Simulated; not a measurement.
# B2N3La3Ni2, r2SCAN: a self-consistent calculation at fixed positions

Program: an electronic-structure code (development build), plane waves with its own PAW datasets. The cell is a known structure type with other elements put in, at an estimated volume. It was generated, and needn't be a real material.

## Input

Lengths are in Å, energies in eV and positions fractional. Keys for the starting density, mixing and convergence are left out.

```yaml
crystal:
  lattice:
    - [0.0, 3.619178, 0.0]
    - [3.619178, 0.0, 0.0]
    - [1.809589, 1.809589, -10.247617]
  atoms:
    - { symbol: B, position: [0.19767, 0.19767, 0.60466] }
    - { symbol: B, position: [0.80233, 0.80233, 0.39534] }
    - { symbol: "N", position: [0.11431, 0.11431, 0.77138] }
    - { symbol: "N", position: [0.88569, 0.88569, 0.22862] }
    - { symbol: La, position: [0.37306, 0.37306, 0.25388] }
    - { symbol: La, position: [0.62694, 0.62694, 0.74612] }
    - { symbol: "N", position: [0.5, 0.5, 0.0] }
    - { symbol: La, position: [0.0, 0.0, 0.0] }
    - { symbol: Ni, position: [0.25, 0.75, 0.5] }
    - { symbol: Ni, position: [0.75, 0.25, 0.5] }
kpoints:
  mp_grid: { grid: [5, 5, 2], shift: [0.5, 0.5, 0.5] }
magnetization:
  spin_polarized: false
scf:
  occupations: { method: cold, width: 0.0435 }
  lower_state_search: "off"
hamiltonian:
  pseudopotentials: { kind: paw }
  xc: r2scan
basis:
  ecutwfc: 500
```

## Result

- Free energy: -31962.2072 eV per cell, -3196.2207 eV per atom (its zero depends on the PAW datasets)
- Energy extrapolated to zero smearing: -31962.2084 eV per cell
- Valence electrons: 90
- k-points at the start of the run: 15
- Spin: not polarised

Electrons near each atom are the smooth valence density's integral over a sphere (radii in Å: B 1.15, N 1.02, La 1.40, Ni 1.38). The spheres may overlap, only waves up to 11 Å⁻¹ are summed, and the values aren't ionic charges.

| Atom | Electrons |
|---|---|
| B 1 | 3.00 |
| B 2 | 3.00 |
| N 3 | 4.96 |
| N 4 | 4.96 |
| La 5 | 8.40 |
| La 6 | 8.40 |
| N 7 | 4.83 |
| La 8 | 8.46 |
| Ni 9 | 18.22 |
| Ni 10 | 18.22 |

Long-wave Fourier components of the smooth valence density, as its integral over the cell times exp(-iG·r), in electrons:

| h k l | d, Å | Re | Im |
|---|---|---|---|
| 0 0 1 | 10.248 | -23.8 | 0.00 |
| 0 0 2 | 5.124 | 22.2 | 0.00 |
| 0 1 0 | 3.564 | 0.95 | 0.00 |
| 0 1 1 | 3.564 | 0.95 | 0.00 |
| 1 0 0 | 3.564 | 0.95 | 0.00 |
| 1 0 1 | 3.564 | 0.95 | 0.00 |
| 0 0 3 | 3.416 | -21.1 | 0.00 |
| 0 1 2 | 3.198 | 0.90 | 0.00 |
| 0 1 -1 | 3.198 | 0.90 | 0.00 |
| 1 0 2 | 3.198 | 0.90 | 0.00 |
| 1 0 -1 | 3.198 | 0.90 | 0.00 |
| 0 1 3 | 2.713 | 1.00 | 0.00 |
| 0 1 -2 | 2.713 | 1.00 | 0.00 |
| 1 0 3 | 2.713 | 1.00 | 0.00 |

This state isn't known to be the ground state.
